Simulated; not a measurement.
# Ru4Tb2Ge4, PBE: a self-consistent calculation at fixed positions

Program: an electronic-structure code (development build), plane waves with its own PAW datasets. The cell matches entry 1538031 of the Crystallography Open Database, at 1.010 times its volume per atom.

## Input

Lengths are in Å, energies in eV and positions fractional. Keys for the starting density, mixing and convergence are left out.

```yaml
crystal:
  lattice:
    - [0.0, 4.23438693, 0.0]
    - [2.11719347, -2.11719347, 4.95516566]
    - [-4.23438693, 0.0, 9.91033132]
  atoms:
    - { symbol: Ru, position: [0.125, 0.25, 0.625], spin: 2.0 }
    - { symbol: Ru, position: [0.625, 0.25, 0.125], spin: -2.0 }
    - { symbol: Ru, position: [0.375, 0.75, 0.875], spin: 2.0 }
    - { symbol: Ru, position: [0.875, 0.75, 0.375], spin: -2.0 }
    - { symbol: Tb, position: [0.0, 0.0, 0.0], spin: 6.0 }
    - { symbol: Tb, position: [0.5, 0.0, 0.5], spin: -6.0 }
    - { symbol: Ge, position: [0.1845, 0.369, 0.1845], spin: 0.0 }
    - { symbol: Ge, position: [0.6845, 0.369, 0.6845], spin: 0.0 }
    - { symbol: Ge, position: [0.3155, 0.631, 0.3155], spin: 0.0 }
    - { symbol: Ge, position: [0.8155, 0.631, 0.8155], spin: 0.0 }
kpoints:
  mp_grid: { grid: [5, 5, 3], shift: [0.0, 0.5, 0.5] }
magnetization:
  spin_polarized: true
scf:
  occupations: { method: fermi_dirac, width: 0.0402 }
hamiltonian:
  pseudopotentials: { kind: paw }
  xc: pbe
basis:
  ecutwfc: 420
```

## Result

- Free energy: -60588.3182 eV per cell, -6058.8318 eV per atom (its zero depends on the PAW datasets)
- Energy extrapolated to zero smearing: -60588.2852 eV per cell
- Valence electrons: 158
- k-points at the start of the run: 24
- Spin: collinear
- Total spin moment of the cell: about 0.0 μB

Electrons near each atom are the smooth valence density's integral over a sphere (radii in Å: Ru 1.40, Tb 1.40, Ge 1.40). The spheres may overlap, only waves up to 11 Å⁻¹ are summed, and the values aren't ionic charges. The spin moments are the program's own, from other spheres that don't overlap.

| Atom | Electrons | Spin moment, μB |
|---|---|---|
| Ru 1 | 15.41 | 0.01 |
| Ru 2 | 15.41 | -0.01 |
| Ru 3 | 15.41 | -0.01 |
| Ru 4 | 15.41 | 0.01 |
| Tb 5 | 16.65 | 5.86 |
| Tb 6 | 16.65 | -5.86 |
| Ge 7 | 13.58 | 0.00 |
| Ge 8 | 13.58 | 0.00 |
| Ge 9 | 13.58 | 0.00 |
| Ge 10 | 13.58 | 0.00 |

Long-wave Fourier components of the smooth valence density, as its integral over the cell times exp(-iG·r), in electrons:

| h k l | d, Å | Re | Im |
|---|---|---|---|
| 0 1 2 | 4.955 | -25.9 | 0.00 |
| 0 1 0 | 3.894 | -2.59 | 0.00 |
| 0 0 2 | 3.894 | -2.59 | 0.00 |
| 1 0 1 | 3.894 | -2.58 | 0.00 |
| 1 -1 -1 | 3.894 | -2.58 | 0.00 |
| 1 0 -1 | 2.994 | 23.0 | 0.00 |
| 1 -1 1 | 2.994 | 23.0 | 0.00 |
| 0 2 2 | 2.605 | 48.1 | 0.00 |
| 0 1 4 | 2.605 | 48.1 | 0.00 |
| 1 1 3 | 2.605 | 48.2 | 0.00 |
| 1 -2 -3 | 2.605 | 48.2 | 0.00 |
| 1 1 1 | 2.563 | 50.3 | 0.00 |
| 1 -2 -1 | 2.563 | 50.3 | 0.00 |
| 1 0 3 | 2.563 | 50.2 | 0.00 |

This state isn't known to be the ground state. An open f shell has many self-consistent states, and a run often ends in a higher one.
